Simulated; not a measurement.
# Ti2S2, PBEsol: a self-consistent calculation at fixed positions

Program: an electronic-structure code (development build), plane waves with its own PAW datasets. The cell is a known structure type with other elements put in, at an estimated volume. It was generated, and needn't be a real material.

## Input

Lengths are in Å, energies in eV and positions fractional. Keys for the starting density, mixing and convergence are left out.

```yaml
crystal:
  lattice:
    - [1.98025, 3.060434, 0.0]
    - [1.98025, -3.060434, 0.0]
    - [1.267402, 0.0, -6.174313]
  atoms:
    - { symbol: Ti, position: [0.0, 0.0, 0.0], spin: 1, spin_axis: [1.0, 0.0, 0.0] }
    - { symbol: Ti, position: [0.0, 0.0, 0.5], spin: 1, spin_axis: [-0.5, 0.86602, 0.0] }
    - { symbol: S, position: [0.32, 0.68, 0.75] }
    - { symbol: S, position: [0.68, 0.32, 0.25] }
kpoints:
  mp_grid: { grid: [6, 6, 3], shift: [0.5, 0.5, 0.0] }
magnetization:
  noncollinear: true
  spin_orbit: false
scf:
  occupations: { method: fermi_dirac, width: 0.0883 }
hamiltonian:
  pseudopotentials: { kind: paw }
  xc: pbesol
basis:
  ecutwfc: 420
```

## Result

- Free energy: -6721.8520 eV per cell, -1680.4630 eV per atom (its zero depends on the PAW datasets)
- Energy extrapolated to zero smearing: -6721.7846 eV per cell
- Valence electrons: 36
- k-points at the start of the run: 33
- Spin: spinor wavefunctions
- Total spin moment of the cell: about (0.1, 0.2, 0.0) μB

Electrons near each atom are the smooth valence density's integral over a sphere (radii in Å: Ti 1.40, S 1.32). The spheres may overlap, only waves up to 11 Å⁻¹ are summed, and the values aren't ionic charges. The spin moments are the program's own, under a smooth weight round each atom that overlaps its neighbours', so an atom can show some of a neighbour's spin and they needn't add up to the total.

| Atom | Electrons | Spin moment (x, y, z), μB |
|---|---|---|
| Ti 1 | 10.79 | 0.04, 0.07, 0.00 |
| Ti 2 | 10.79 | 0.04, 0.07, 0.00 |
| S 3 | 5.41 | 0.00, 0.00, 0.00 |
| S 4 | 5.41 | 0.00, 0.00, 0.00 |

Long-wave Fourier components of the smooth valence density, as its integral over the cell times exp(-iG·r), in electrons:

| h k l | d, Å | Re | Im |
|---|---|---|---|
| 0 1 0 | 3.277 | 13.0 | 0.00 |
| 1 0 0 | 3.277 | 13.0 | 0.00 |
| 0 1 1 | 3.122 | -5.06 | 0.00 |
| 1 0 1 | 3.122 | 5.06 | 0.00 |
| 0 0 2 | 3.087 | 9.23 | 0.00 |
| 1 -1 0 | 3.060 | 11.3 | 0.00 |
| 1 -1 1 | 2.742 | -3.32 | 0.00 |
| 1 -1 -1 | 2.742 | 3.32 | 0.00 |
| 0 1 -1 | 2.710 | 3.85 | 0.00 |
| 1 0 -1 | 2.710 | -3.85 | 0.00 |
| 0 1 2 | 2.466 | 13.7 | 0.00 |
| 1 0 2 | 2.466 | 13.7 | 0.00 |
| 1 -1 2 | 2.173 | 12.0 | 0.00 |
| 1 -1 -2 | 2.173 | 12.0 | 0.00 |

This state isn't known to be the ground state.
